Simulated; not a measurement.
# Sc6RhTe2, PBEsol: a self-consistent calculation at fixed positions

Program: an electronic-structure code (development build), plane waves with its own PAW datasets. The cell is a slab in vacuum. It was generated, and needn't be a real material.

## Input

Lengths are in Å, energies in eV and positions fractional. Keys for the starting density, mixing and convergence are left out.

```yaml
crystal:
  lattice:
    - [7.854084, 0.0, 0.0]
    - [3.939599, -7.783804, 0.0]
    - [0.0, 0.0, 10.418425]
  atoms:
    - { symbol: Sc, position: [0.151436, 0.201466, 0.267283] }
    - { symbol: Sc, position: [0.693513, 0.386055, 0.187664] }
    - { symbol: Sc, position: [0.015361, 0.777002, 0.013957] }
    - { symbol: Sc, position: [0.554757, 0.074926, 0.084508] }
    - { symbol: Sc, position: [0.293642, 0.800658, 0.221158] }
    - { symbol: Sc, position: [0.888078, 0.638618, 0.285819] }
    - { symbol: Rh, position: [0.960402, 0.077217, 0.11347] }
    - { symbol: Te, position: [0.241455, 0.455787, 0.158135] }
    - { symbol: Te, position: [0.660821, 0.693914, 0.051747] }
kpoints:
  mp_grid: { grid: [3, 3, 1], shift: [0.0, 0.0, 0.0] }
magnetization:
  spin_polarized: false
scf:
  occupations: { method: gaussian, width: 0.2656 }
  lower_state_search: "off"
hamiltonian:
  pseudopotentials: { kind: paw }
  xc: pbesol
basis:
  ecutwfc: 420
```

## Result

- Free energy: -32805.3445 eV per cell, -3645.0383 eV per atom (its zero depends on the PAW datasets)
- Energy extrapolated to zero smearing: -32805.0054 eV per cell
- Valence electrons: 115
- k-points at the start of the run: 5
- Spin: not polarised

Electrons near each atom are the smooth valence density's integral over a sphere (radii in Å: Sc 1.40, Rh 1.40, Te 1.40). The spheres may overlap, only waves up to 11 Å⁻¹ are summed, and the values aren't ionic charges.

| Atom | Electrons |
|---|---|
| Sc 1 | 9.42 |
| Sc 2 | 9.39 |
| Sc 3 | 9.43 |
| Sc 4 | 9.27 |
| Sc 5 | 9.34 |
| Sc 6 | 9.39 |
| Rh 7 | 16.06 |
| Te 8 | 14.19 |
| Te 9 | 14.15 |

Long-wave Fourier components of the smooth valence density, as its integral over the cell times exp(-iG·r), in electrons:

| h k l | d, Å | Re | Im |
|---|---|---|---|
| 0 0 1 | 10.418 | 56.8 | -74.6 |
| 0 1 0 | 7.784 | -2.21 | 8.43 |
| 1 1 0 | 7.017 | -1.02 | -1.61 |
| 1 0 0 | 7.008 | 15.8 | 2.39 |
| 0 1 1 | 6.236 | 2.24 | 15.3 |
| 0 1 -1 | 6.236 | 9.77 | 2.91 |
| 1 1 1 | 5.820 | -0.78 | 5.59 |
| 1 1 -1 | 5.820 | 10.2 | 7.09 |
| 1 0 1 | 5.815 | -3.56 | -1.93 |
| 1 0 -1 | 5.815 | 8.86 | 20.3 |
| 0 0 2 | 5.209 | -11.1 | -47.7 |
| 1 2 0 | 4.333 | 14.4 | -12.3 |
| 0 1 2 | 4.329 | 6.23 | 10.6 |
| 0 1 -2 | 4.329 | 18.1 | 17.7 |

This state isn't known to be the ground state.
